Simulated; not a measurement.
# Cd5V4, PBE: a self-consistent calculation at fixed positions

Program: an electronic-structure code (development build), plane waves with its own PAW datasets. The cell is a known structure type with other elements put in, then strained and with its atoms displaced. It was generated, and needn't be a real material.

## Input

Lengths are in Å, energies in eV and positions fractional. Keys for the starting density, mixing and convergence are left out.

```yaml
crystal:
  lattice:
    - [0.042706, -0.004033, 3.680532]
    - [5.086397, -5.094235, 1.904851]
    - [4.930728, 4.981273, -1.786826]
  atoms:
    - { symbol: Cd, position: [0.365917, 0.99444, 0.675267] }
    - { symbol: Cd, position: [0.309066, 0.325147, 0.976396] }
    - { symbol: Cd, position: [0.681008, 0.018547, 0.357388] }
    - { symbol: Cd, position: [0.681059, 0.654236, 0.00373] }
    - { symbol: V, position: [0.016054, 0.348394, 0.336845] }
    - { symbol: V, position: [0.362205, 0.659282, 0.365561] }
    - { symbol: V, position: [0.980375, 0.653466, 0.643893] }
    - { symbol: V, position: [0.644738, 0.363017, 0.649551] }
    - { symbol: Cd, position: [0.024929, 0.988286, 0.986047] }
kpoints:
  mp_grid: { grid: [5, 3, 3], shift: [0.0, 0.5, 0.5] }
magnetization:
  spin_polarized: false
scf:
  occupations: { method: cold, width: 0.1035 }
  lower_state_search: "off"
hamiltonian:
  pseudopotentials: { kind: paw }
  xc: pbe
basis:
  ecutwfc: 420
```

## Result

- Free energy: -52918.3648 eV per cell, -5879.8183 eV per atom (its zero depends on the PAW datasets)
- Energy extrapolated to zero smearing: -52918.3600 eV per cell
- Valence electrons: 152
- k-points at the start of the run: 23
- Spin: not polarised

Electrons near each atom are the smooth valence density's integral over a sphere (radii in Å: Cd 1.40, V 1.40). The spheres may overlap, only waves up to 11 Å⁻¹ are summed, and the values aren't ionic charges.

| Atom | Electrons |
|---|---|
| Cd 1 | 18.79 |
| Cd 2 | 18.76 |
| Cd 3 | 18.74 |
| Cd 4 | 18.73 |
| V 5 | 11.75 |
| V 6 | 11.82 |
| V 7 | 11.88 |
| V 8 | 11.82 |
| Cd 9 | 18.74 |

Long-wave Fourier components of the smooth valence density, as its integral over the cell times exp(-iG·r), in electrons:

| h k l | d, Å | Re | Im |
|---|---|---|---|
| 0 1 0 | 7.181 | 8.50 | -0.29 |
| 0 0 1 | 7.022 | 6.75 | 5.83 |
| 0 1 -1 | 5.035 | -2.76 | -2.61 |
| 0 1 1 | 5.007 | -4.20 | 0.81 |
| 0 2 0 | 3.591 | 18.7 | -1.26 |
| 0 0 2 | 3.511 | 21.5 | 8.29 |
| 1 1 0 | 3.480 | -10.7 | -1.94 |
| 1 1 -1 | 3.458 | -7.43 | -2.33 |
| 1 0 0 | 3.454 | -6.39 | 0.19 |
| 1 0 -1 | 3.428 | -1.89 | -1.72 |
| 0 2 -1 | 3.204 | -2.74 | -0.90 |
| 0 2 1 | 3.190 | -12.7 | 6.38 |
| 0 1 -2 | 3.161 | -11.6 | -0.89 |
| 0 1 2 | 3.147 | -0.25 | 7.69 |

This state isn't known to be the ground state.
